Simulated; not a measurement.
# Bi2Re2, a composed functional: a self-consistent calculation at fixed positions

Program: an electronic-structure code (development build), plane waves with its own PAW datasets. The cell is a known structure type with other elements put in, at an estimated volume. It was generated, and needn't be a real material.

## Input

Lengths are in Å, energies in eV and positions fractional. Keys for the starting density, mixing and convergence are left out.

```yaml
crystal:
  lattice:
    - [6.06053383, 0.0, 0.0]
    - [0.0, 6.06053383, 0.0]
    - [0.0, 0.0, 4.92160981]
  atoms:
    - { symbol: Bi, position: [0.5, 0.5, 0.0] }
    - { symbol: Bi, position: [0.0, 0.0, 0.0] }
    - { symbol: Re, position: [0.0, 0.5, 0.5], spin: 2.0 }
    - { symbol: Re, position: [0.5, 0.0, 0.5], spin: 2.0 }
kpoints:
  mp_grid: { grid: [3, 3, 4], shift: [0, 0, 0] }
magnetization:
  spin_polarized: true
scf:
  occupations: { method: fermi_dirac, width: 0.0272 }
hamiltonian:
  pseudopotentials: { kind: paw }
  xc: { preset: r2scan0, exx: 0.108 }
basis:
  ecutwfc: 500
```

## Result

- Free energy: -46564.9320 eV per cell, -11641.2330 eV per atom (its zero depends on the PAW datasets)
- Energy extrapolated to zero smearing: -46564.9318 eV per cell
- Valence electrons: 60
- k-points at the start of the run: 9
- Spin: collinear
- Total spin moment of the cell: about 8.2 μB

Electrons near each atom are the smooth valence density's integral over a sphere (radii in Å: Bi 1.40, Re 1.40). The spheres may overlap, only waves up to 11 Å⁻¹ are summed, and the values aren't ionic charges. The spin moments are the program's own, from other spheres that don't overlap.

| Atom | Electrons | Spin moment, μB |
|---|---|---|
| Bi 1 | 12.61 | -0.82 |
| Bi 2 | 12.61 | -0.82 |
| Re 3 | 12.82 | 4.83 |
| Re 4 | 12.82 | 4.83 |

Long-wave Fourier components of the smooth valence density, as its integral over the cell times exp(-iG·r), in electrons:

| h k l | d, Å | Re | Im |
|---|---|---|---|
| 0 0 1 | 4.922 | -0.20 | 0.00 |
| 1 1 0 | 4.285 | -0.34 | 0.00 |
| 1 -1 0 | 4.285 | -0.35 | 0.00 |
| 1 1 1 | 3.232 | 34.3 | 0.00 |
| 1 1 -1 | 3.232 | 34.3 | 0.00 |
| 1 -1 1 | 3.232 | 34.3 | 0.00 |
| 1 -1 -1 | 3.232 | 34.3 | 0.00 |
| 0 2 0 | 3.030 | 32.2 | 0.00 |
| 2 0 0 | 3.030 | 32.2 | 0.00 |
| 0 2 1 | 2.580 | -0.69 | 0.00 |
| 0 2 -1 | 2.580 | -0.69 | 0.00 |
| 2 0 1 | 2.580 | -0.69 | 0.00 |
| 2 0 -1 | 2.580 | -0.69 | 0.00 |
| 0 0 2 | 2.461 | 25.1 | 0.00 |

This state isn't known to be the ground state.
